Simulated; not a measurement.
# C4B4La2, Hartree-Fock: a self-consistent calculation at fixed positions

Program: an electronic-structure code (development build), plane waves with its own PAW datasets. The cell is a known structure type with other elements put in, at an estimated volume. It was generated, and needn't be a real material.

## Input

Lengths are in Å, energies in eV and positions fractional. Keys for the starting density, mixing and convergence are left out.

```yaml
crystal:
  lattice:
    - [5.49309, 0.0, 0.0]
    - [0.0, 5.49309, 0.0]
    - [0.0, 0.0, 3.681345]
  atoms:
    - { symbol: C, position: [0.1626, 0.6626, 0.5] }
    - { symbol: C, position: [0.3374, 0.1626, 0.5] }
    - { symbol: C, position: [0.8374, 0.3374, 0.5] }
    - { symbol: C, position: [0.6626, 0.8374, 0.5] }
    - { symbol: B, position: [0.3622, 0.8622, 0.5] }
    - { symbol: B, position: [0.1378, 0.3622, 0.5] }
    - { symbol: B, position: [0.6378, 0.1378, 0.5] }
    - { symbol: B, position: [0.8622, 0.6378, 0.5] }
    - { symbol: La, position: [0.0, 0.0, 0.0] }
    - { symbol: La, position: [0.5, 0.5, 0.0] }
kpoints:
  mp_grid: { grid: [2, 2, 3], shift: [0, 0, 0] }
magnetization:
  spin_polarized: false
scf:
  occupations: { method: fermi_dirac }
hamiltonian:
  pseudopotentials: { kind: paw }
  xc: hf
basis:
  ecutwfc: 420
```

## Result

The hybrid ran on the mesh above. Its free energy and density were then corrected to a 4×4×5 mesh, by adding the change that a PBE run showed between the two meshes.

- Free energy: -13950.9640 eV per cell, -1395.0964 eV per atom (its zero depends on the PAW datasets)
- Valence electrons: 50
- k-points at the start of the run: 6
- Spin: not polarised

Electrons near each atom are the smooth valence density's integral over a sphere (radii in Å: C 1.06, B 1.15, La 1.40). The spheres may overlap, only waves up to 11 Å⁻¹ are summed, and the values aren't ionic charges.

| Atom | Electrons |
|---|---|
| C 1 | 4.31 |
| C 2 | 4.31 |
| C 3 | 4.31 |
| C 4 | 4.31 |
| B 5 | 3.63 |
| B 6 | 3.63 |
| B 7 | 3.63 |
| B 8 | 3.63 |
| La 9 | 8.22 |
| La 10 | 8.22 |

Long-wave Fourier components of the smooth valence density, as its integral over the cell times exp(-iG·r), in electrons:

| h k l | d, Å | Re | Im |
|---|---|---|---|
| 1 1 0 | 3.884 | 5.00 | 0.00 |
| 1 -1 0 | 3.884 | 5.00 | 0.00 |
| 0 0 1 | 3.681 | -7.82 | 0.00 |
| 0 2 0 | 2.747 | 1.55 | 0.00 |
| 2 0 0 | 2.747 | 1.55 | 0.00 |
| 1 1 1 | 2.672 | 10.5 | 0.00 |
| 1 1 -1 | 2.672 | 10.5 | 0.00 |
| 1 -1 1 | 2.672 | 10.5 | 0.00 |
| 1 -1 -1 | 2.672 | 10.5 | 0.00 |
| 1 2 0 | 2.457 | -3.12 | 0.00 |
| 1 -2 0 | 2.457 | 3.12 | 0.00 |
| 2 1 0 | 2.457 | 3.12 | 0.00 |
| 2 -1 0 | 2.457 | -3.12 | 0.00 |
| 0 2 1 | 2.201 | 7.35 | 0.00 |

This state isn't known to be the ground state.
